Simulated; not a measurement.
# Si4Zr2, a composed functional: a self-consistent calculation at fixed positions

Program: an electronic-structure code (development build), plane waves with its own PAW datasets. The cell matches entry 1528853 of the Crystallography Open Database, at 1.024 times its volume per atom.

## Input

Lengths are in Å, energies in eV and positions fractional. Keys for the starting density, mixing and convergence are left out.

```yaml
crystal:
  lattice:
    - [1.87495865, 7.43935206, 0.0]
    - [1.87495865, -7.43935206, 0.0]
    - [0.0, 0.0, -3.69951519]
  atoms:
    - { symbol: Si, position: [0.75, 0.25, 0.75] }
    - { symbol: Si, position: [0.25, 0.75, 0.25] }
    - { symbol: Zr, position: [0.104, 0.896, 0.75] }
    - { symbol: Zr, position: [0.896, 0.104, 0.25] }
    - { symbol: Si, position: [0.439, 0.561, 0.75] }
    - { symbol: Si, position: [0.561, 0.439, 0.25] }
kpoints:
  mp_grid: { grid: [5, 5, 5], shift: [0.0, 0.0, 0.0] }
magnetization:
  spin_polarized: false
scf:
  occupations: { method: fermi_dirac }
  lower_state_search: "off"
hamiltonian:
  pseudopotentials: { kind: paw }
  xc: { exchange: { pbe: 0.18, rpbe: 0.82 }, correlation: pbesol }
basis:
  ecutwfc: 420
```

## Result

- Free energy: -10959.5239 eV per cell, -1826.5873 eV per atom (its zero depends on the PAW datasets)
- Energy extrapolated to zero smearing: -10959.4950 eV per cell
- Valence electrons: 40
- k-points at the start of the run: 27
- Spin: not polarised

Electrons near each atom are the smooth valence density's integral over a sphere (radii in Å: Si 1.40, Zr 1.40). The spheres may overlap, only waves up to 11 Å⁻¹ are summed, and the values aren't ionic charges.

| Atom | Electrons |
|---|---|
| Si 1 | 3.38 |
| Si 2 | 3.38 |
| Zr 3 | 10.19 |
| Zr 4 | 10.19 |
| Si 5 | 3.50 |
| Si 6 | 3.50 |

Long-wave Fourier components of the smooth valence density, as its integral over the cell times exp(-iG·r), in electrons:

| h k l | d, Å | Re | Im |
|---|---|---|---|
| 1 -1 0 | 7.439 | 3.65 | 0.00 |
| 2 -2 0 | 3.720 | -9.25 | 0.00 |
| 0 1 0 | 3.636 | 8.39 | 0.00 |
| 1 0 0 | 3.636 | 8.39 | 0.00 |
| 1 -1 1 | 3.312 | 10.8 | 0.00 |
| 1 -1 -1 | 3.312 | -10.8 | 0.00 |
| 1 -2 0 | 2.991 | -5.41 | 0.00 |
| 2 -1 0 | 2.991 | -5.41 | 0.00 |
| 2 -2 1 | 2.623 | 3.57 | 0.00 |
| 2 -2 -1 | 2.623 | -3.57 | 0.00 |
| 0 1 1 | 2.593 | -5.14 | 0.00 |
| 0 1 -1 | 2.593 | 5.14 | 0.00 |
| 1 0 1 | 2.593 | 5.14 | 0.00 |
| 1 0 -1 | 2.593 | -5.14 | 0.00 |

This state isn't known to be the ground state.
